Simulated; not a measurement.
# Sb4Fe2, RPBE: a self-consistent calculation at fixed positions

Program: an electronic-structure code (development build), plane waves with its own PAW datasets. The cell matches entry 1520983 of the Crystallography Open Database, at 1.016 times its volume per atom.

## Input

Lengths are in Å, energies in eV and positions fractional. Keys for the starting density, mixing and convergence are left out.

```yaml
crystal:
  lattice:
    - [5.85297325, 0.0, 0.0]
    - [0.0, 6.55657642, 0.0]
    - [0.0, 0.0, 3.21044076]
  atoms:
    - { symbol: Sb, position: [0.1882, 0.6437, 0.0] }
    - { symbol: Sb, position: [0.8118, 0.3563, 0.0] }
    - { symbol: Sb, position: [0.6882, 0.8563, 0.5] }
    - { symbol: Sb, position: [0.3118, 0.1437, 0.5] }
    - { symbol: Fe, position: [0.0, 0.0, 0.0], spin: 4, spin_axis: [0.0, 0.0, 1.0] }
    - { symbol: Fe, position: [0.5, 0.5, 0.5], spin: -4, spin_axis: [0.0, 0.0, 1.0] }
kpoints:
  mp_grid: { grid: [3, 3, 6], shift: [0.5, 0.5, 0.5] }
magnetization:
  noncollinear: true
  spin_orbit: false
scf:
  occupations: { method: fermi_dirac, width: 0.024 }
hamiltonian:
  pseudopotentials: { kind: paw }
  xc: rpbe
basis:
  ecutwfc: 420
```

## Result

- Free energy: -34943.1802 eV per cell, -5823.8634 eV per atom (its zero depends on the PAW datasets)
- Energy extrapolated to zero smearing: -34943.1774 eV per cell
- Valence electrons: 92
- k-points at the start of the run: 12
- Spin: spinor wavefunctions
- Total spin moment of the cell: about (0.0, 0.0, 0.0) μB

Electrons near each atom are the smooth valence density's integral over a sphere (radii in Å: Sb 1.40, Fe 1.40). The spheres may overlap, only waves up to 11 Å⁻¹ are summed, and the values aren't ionic charges. The spin moments are the program's own, under a smooth weight round each atom that overlaps its neighbours', so an atom can show some of a neighbour's spin and they needn't add up to the total.

| Atom | Electrons | Spin moment (x, y, z), μB |
|---|---|---|
| Sb 1 | 13.18 | 0.00, 0.00, 0.01 |
| Sb 2 | 13.18 | 0.00, 0.00, 0.01 |
| Sb 3 | 13.18 | 0.00, 0.00, -0.01 |
| Sb 4 | 13.18 | 0.00, 0.00, -0.01 |
| Fe 5 | 15.86 | 0.00, 0.00, 1.34 |
| Fe 6 | 15.86 | 0.00, 0.00, -1.34 |

Long-wave Fourier components of the smooth valence density, as its integral over the cell times exp(-iG·r), in electrons:

| h k l | d, Å | Re | Im |
|---|---|---|---|
| 1 1 0 | 4.366 | 16.4 | 0.00 |
| 1 -1 0 | 4.366 | 16.4 | 0.00 |
| 0 2 0 | 3.278 | 15.2 | 0.00 |
| 2 0 0 | 2.926 | -2.20 | 0.00 |
| 0 1 1 | 2.883 | 1.19 | 0.00 |
| 0 1 -1 | 2.883 | 1.19 | 0.00 |
| 1 2 0 | 2.860 | -30.5 | 0.00 |
| 1 -2 0 | 2.860 | 30.5 | 0.00 |
| 1 0 1 | 2.815 | 34.9 | 0.00 |
| 1 0 -1 | 2.815 | 34.9 | 0.00 |
| 2 1 0 | 2.672 | 17.6 | 0.00 |
| 2 -1 0 | 2.672 | -17.6 | 0.00 |
| 1 1 1 | 2.587 | 22.5 | 0.00 |
| 1 1 -1 | 2.587 | 22.5 | 0.00 |

This state isn't known to be the ground state.
